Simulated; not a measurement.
# PtF6Zn, PBE: a self-consistent calculation at fixed positions

Program: an electronic-structure code (development build), plane waves with its own PAW datasets. The cell is a slab in vacuum. It was generated, and needn't be a real material.

## Input

Lengths are in Å, energies in eV and positions fractional. Keys for the starting density, mixing and convergence are left out.

```yaml
crystal:
  lattice:
    - [4.86226, 0.0, 0.0]
    - [2.463148, 4.650244, 0.0]
    - [0.0, 0.0, 20.47901583]
  atoms:
    - { symbol: Pt, position: [0.886157, 0.916273, 0.46068578] }
    - { symbol: F, position: [0.415776, 0.491678, 0.58494099] }
    - { symbol: F, position: [0.930671, 0.605964, 0.51039077] }
    - { symbol: F, position: [0.293669, 0.713046, 0.43208784] }
    - { symbol: F, position: [0.01981, 0.060279, 0.52747351] }
    - { symbol: F, position: [0.851085, 0.259617, 0.41505901] }
    - { symbol: F, position: [0.499707, 0.123352, 0.48763267] }
    - { symbol: Zn, position: [0.21471, 0.277221, 0.55663746] }
kpoints:
  mp_grid: { grid: [4, 4, 1], shift: [0.5, 0.0, 0.0] }
magnetization:
  spin_polarized: false
scf:
  occupations: { method: fermi_dirac, width: 0.0142 }
  lower_state_search: "off"
hamiltonian:
  pseudopotentials: { kind: paw }
  xc: pbe
efield:
  axis: 3
  dipole_correction: true
basis:
  ecutwfc: 420
```

## Result

- Free energy: -20684.3484 eV per cell, -2585.5436 eV per atom (its zero depends on the PAW datasets)
- Energy extrapolated to zero smearing: -20684.3477 eV per cell
- Valence electrons: 72
- k-points at the start of the run: 8
- Spin: not polarised

Electrons near each atom are the smooth valence density's integral over a sphere (radii in Å: Pt 1.40, F 0.96, Zn 1.40). The spheres may overlap, only waves up to 11 Å⁻¹ are summed, and the values aren't ionic charges.

| Atom | Electrons |
|---|---|
| Pt 1 | 18.13 |
| F 2 | 6.65 |
| F 3 | 6.82 |
| F 4 | 6.72 |
| F 5 | 6.79 |
| F 6 | 6.64 |
| F 7 | 6.91 |
| Zn 8 | 11.89 |

Long-wave Fourier components of the smooth valence density, as its integral over the cell times exp(-iG·r), in electrons:

| h k l | d, Å | Re | Im |
|---|---|---|---|
| 0 0 1 | 20.479 | -67.4 | -2.01 |
| 0 0 2 | 10.239 | 54.7 | 3.63 |
| 0 0 3 | 6.826 | -37.3 | -4.54 |
| 0 0 4 | 5.120 | 19.0 | 4.63 |
| 0 1 0 | 4.650 | 7.28 | -6.12 |
| 0 1 1 | 4.535 | -3.71 | -0.37 |
| 0 1 -1 | 4.535 | -12.2 | 11.0 |
| 1 1 0 | 4.321 | 6.28 | 14.3 |
| 1 0 0 | 4.297 | 14.2 | -3.03 |
| 0 1 2 | 4.234 | 1.45 | 6.99 |
| 0 1 -2 | 4.234 | 17.8 | -13.1 |
| 1 1 1 | 4.228 | -4.64 | -19.7 |
| 1 1 -1 | 4.228 | -4.59 | -8.05 |
| 1 0 1 | 4.205 | -7.04 | -1.39 |

This state isn't known to be the ground state.
